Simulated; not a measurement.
# PrRh2Si2, r2SCAN: a self-consistent calculation at fixed positions

Program: an electronic-structure code (development build), plane waves with its own PAW datasets. The cell is a known structure type with other elements put in, at an estimated volume. It was generated, and needn't be a real material.

## Input

Lengths are in Å, energies in eV and positions fractional. Keys for the starting density, mixing and convergence are left out.

```yaml
crystal:
  lattice:
    - [0.0, 4.195862, 0.0]
    - [4.195862, 0.0, 0.0]
    - [2.097931, 2.097931, -4.838066]
  atoms:
    - { symbol: Pr, position: [0.0, 0.0, 0.0] }
    - { symbol: Rh, position: [0.75, 0.25, 0.5] }
    - { symbol: Rh, position: [0.25, 0.75, 0.5] }
    - { symbol: Si, position: [0.375, 0.375, 0.25] }
    - { symbol: Si, position: [0.625, 0.625, 0.75] }
kpoints:
  mp_grid: { grid: [5, 5, 4], shift: [0.5, 0.5, 0.5] }
magnetization:
  spin_polarized: false
scf:
  occupations: { method: fermi_dirac, width: 0.1016 }
  lower_state_search: standard
hamiltonian:
  pseudopotentials: { kind: paw }
  xc: r2scan
basis:
  ecutwfc: 500
```

## Result

- Free energy: -21061.7758 eV per cell, -4212.3552 eV per atom (its zero depends on the PAW datasets)
- Energy extrapolated to zero smearing: -21061.6101 eV per cell
- Valence electrons: 55
- k-points at the start of the run: 30
- Spin: not polarised

Electrons near each atom are the smooth valence density's integral over a sphere (radii in Å: Pr 1.40, Rh 1.40, Si 1.40). The spheres may overlap, only waves up to 11 Å⁻¹ are summed, and the values aren't ionic charges.

| Atom | Electrons |
|---|---|
| Pr 1 | 10.39 |
| Rh 2 | 16.53 |
| Rh 3 | 16.53 |
| Si 4 | 3.82 |
| Si 5 | 3.82 |

Long-wave Fourier components of the smooth valence density, as its integral over the cell times exp(-iG·r), in electrons:

| h k l | d, Å | Re | Im |
|---|---|---|---|
| 0 0 1 | 4.838 | -19.1 | 0.00 |
| 0 1 0 | 3.849 | 4.85 | 0.00 |
| 0 1 1 | 3.849 | 4.85 | 0.00 |
| 1 0 0 | 3.849 | 4.85 | 0.00 |
| 1 0 1 | 3.849 | 4.85 | 0.00 |
| 1 1 1 | 2.967 | -13.8 | 0.00 |
| 1 -1 0 | 2.967 | -13.8 | 0.00 |
| 0 1 2 | 2.557 | 5.09 | 0.00 |
| 0 1 -1 | 2.557 | 5.09 | 0.00 |
| 1 0 2 | 2.557 | 5.09 | 0.00 |
| 1 0 -1 | 2.557 | 5.09 | 0.00 |
| 1 1 0 | 2.529 | 22.3 | 0.00 |
| 1 1 2 | 2.529 | 22.3 | 0.00 |
| 1 -1 1 | 2.529 | 22.3 | 0.00 |

This state isn't known to be the ground state.
